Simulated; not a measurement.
# InTlS2, PBE: a self-consistent calculation at fixed positions

Program: an electronic-structure code (development build), plane waves with its own PAW datasets. The cell is strained, with displaced atoms. It was generated, and needn't be a real material.

## Input

Lengths are in Å, energies in eV and positions fractional. Keys for the starting density, mixing and convergence are left out.

```yaml
crystal:
  lattice:
    - [-0.004864, -1.962642, 3.255959]
    - [0.94415, -1.730333, -3.261675]
    - [7.723423, 0.006479, -0.007593]
  atoms:
    - { symbol: In, position: [0.444787, 0.901529, 0.489112] }
    - { symbol: Tl, position: [0.011021, 0.951661, 0.987545] }
    - { symbol: S, position: [0.791356, 0.525568, 0.702136] }
    - { symbol: S, position: [0.204606, 0.422344, 0.293632] }
kpoints:
  mp_grid: { grid: [6, 6, 3], shift: [0.0, 0.0, 0.0] }
magnetization:
  spin_polarized: false
scf:
  occupations: { method: fermi_dirac }
  lower_state_search: "off"
hamiltonian:
  pseudopotentials: { kind: paw }
  xc: pbe
basis:
  ecutwfc: 420
```

## Result

- Free energy: -18847.9613 eV per cell, -4711.9903 eV per atom (its zero depends on the PAW datasets)
- Energy extrapolated to zero smearing: -18847.9600 eV per cell
- Valence electrons: 38
- k-points at the start of the run: 56
- Spin: not polarised

Electrons near each atom are the smooth valence density's integral over a sphere (radii in Å: In 1.40, Tl 1.40, S 1.32). The spheres may overlap, only waves up to 11 Å⁻¹ are summed, and the values aren't ionic charges.

| Atom | Electrons |
|---|---|
| In 1 | 11.42 |
| Tl 2 | 11.20 |
| S 3 | 5.32 |
| S 4 | 5.33 |

Long-wave Fourier components of the smooth valence density, as the integral over the cell of the density times exp(-iG·r), in electrons:

| h k l | d, Å | Re | Im |
|---|---|---|---|
| 0 0 1 | 7.403 | -3.15 | 0.07 |
| 0 0 2 | 3.702 | 10.9 | 2.32 |
| 0 1 1 | 3.267 | 0.57 | -2.32 |
| 1 0 0 | 3.260 | 1.61 | -3.22 |
| 1 -1 0 | 3.259 | -0.41 | -0.63 |
| 0 1 0 | 3.166 | 7.97 | 5.85 |
| 1 -1 -1 | 3.161 | 8.43 | -4.88 |
| 1 0 1 | 3.157 | 8.68 | 3.09 |
| 0 1 2 | 2.838 | 15.6 | 8.64 |
| 1 0 -1 | 2.836 | 17.4 | 1.00 |
| 1 -1 1 | 2.831 | 17.6 | -3.95 |
| 0 1 -1 | 2.651 | 2.51 | -1.84 |
| 1 -1 -2 | 2.649 | 1.10 | -0.70 |
| 1 0 2 | 2.643 | 1.28 | -2.58 |

This state isn't known to be the ground state.
